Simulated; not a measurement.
# PdCs2I6, PBE with spin-orbit coupling: a self-consistent calculation at fixed positions

Program: an electronic-structure code (development build), plane waves with its own PAW datasets. The cell is strained, with displaced atoms. It was generated, and needn't be a real material.

## Input

Lengths are in Å, energies in eV and positions fractional. Keys for the starting density, mixing and convergence are left out.

```yaml
crystal:
  lattice:
    - [-4.575701, 4.600196, 4.711297]
    - [4.557623, -4.58984, 4.683642]
    - [4.538166, 4.552306, -4.701225]
  atoms:
    - { symbol: Pd, position: [0.992222, 0.984684, 0.016338] }
    - { symbol: Cs, position: [0.752403, 0.265009, 0.519508] }
    - { symbol: Cs, position: [0.269583, 0.800572, 0.518029] }
    - { symbol: I, position: [0.761399, 0.781181, 0.568844] }
    - { symbol: I, position: [0.790956, 0.189144, 0.002615] }
    - { symbol: I, position: [0.221852, 0.225559, 0.415263] }
    - { symbol: I, position: [0.192717, 0.787298, 0.97656] }
    - { symbol: I, position: [0.669181, 0.670582, 0.00756] }
    - { symbol: I, position: [0.349012, 0.346776, 0.005999] }
kpoints:
  mp_grid: { grid: [3, 3, 3], shift: [0.5, 0.0, 0.5] }
magnetization:
  noncollinear: true
  spin_orbit: true
scf:
  occupations: { method: fermi_dirac }
hamiltonian:
  pseudopotentials: { kind: paw_fr }
  xc: pbe
basis:
  ecutwfc: 420
```

## Result

- Free energy: -63427.6509 eV per cell, -7047.5168 eV per atom (its zero depends on the PAW datasets)
- Energy extrapolated to zero smearing: -63427.6364 eV per cell
- Valence electrons: 138
- k-points at the start of the run: 14
- Spin: spinor wavefunctions, with every site's spin moment under 0.01 μB

Electrons near each atom are the smooth valence density's integral over a sphere (radii in Å: Pd 1.40, Cs 1.40, I 1.40). The spheres may overlap, only waves up to 11 Å⁻¹ are summed, and the values aren't ionic charges.

| Atom | Electrons |
|---|---|
| Pd 1 | 17.23 |
| Cs 2 | 6.68 |
| Cs 3 | 6.68 |
| I 4 | 15.05 |
| I 5 | 15.10 |
| I 6 | 15.10 |
| I 7 | 15.11 |
| I 8 | 14.98 |
| I 9 | 14.98 |

Long-wave Fourier components of the smooth valence density, as its integral over the cell times exp(-iG·r), in electrons:

| h k l | d, Å | Re | Im |
|---|---|---|---|
| 1 0 0 | 6.563 | 12.3 | 2.43 |
| 0 1 -1 | 6.549 | 19.0 | 2.94 |
| 1 0 -1 | 6.547 | 18.0 | 2.61 |
| 0 1 0 | 6.522 | 16.2 | 2.67 |
| 1 -1 0 | 6.478 | 38.1 | 0.06 |
| 0 0 1 | 6.425 | 35.7 | -0.70 |
| 1 1 -1 | 4.697 | 45.2 | 7.31 |
| 1 -1 1 | 4.576 | 7.08 | -7.03 |
| 1 -1 -1 | 4.548 | 5.49 | 6.00 |
| 2 0 -1 | 3.811 | 14.4 | 3.77 |
| 0 2 -1 | 3.795 | 15.7 | -1.52 |
| 1 1 -2 | 3.794 | 15.7 | 5.75 |
| 1 1 0 | 3.790 | 12.0 | 3.06 |
| 2 -1 0 | 3.764 | -17.0 | 0.45 |

This state isn't known to be the ground state.
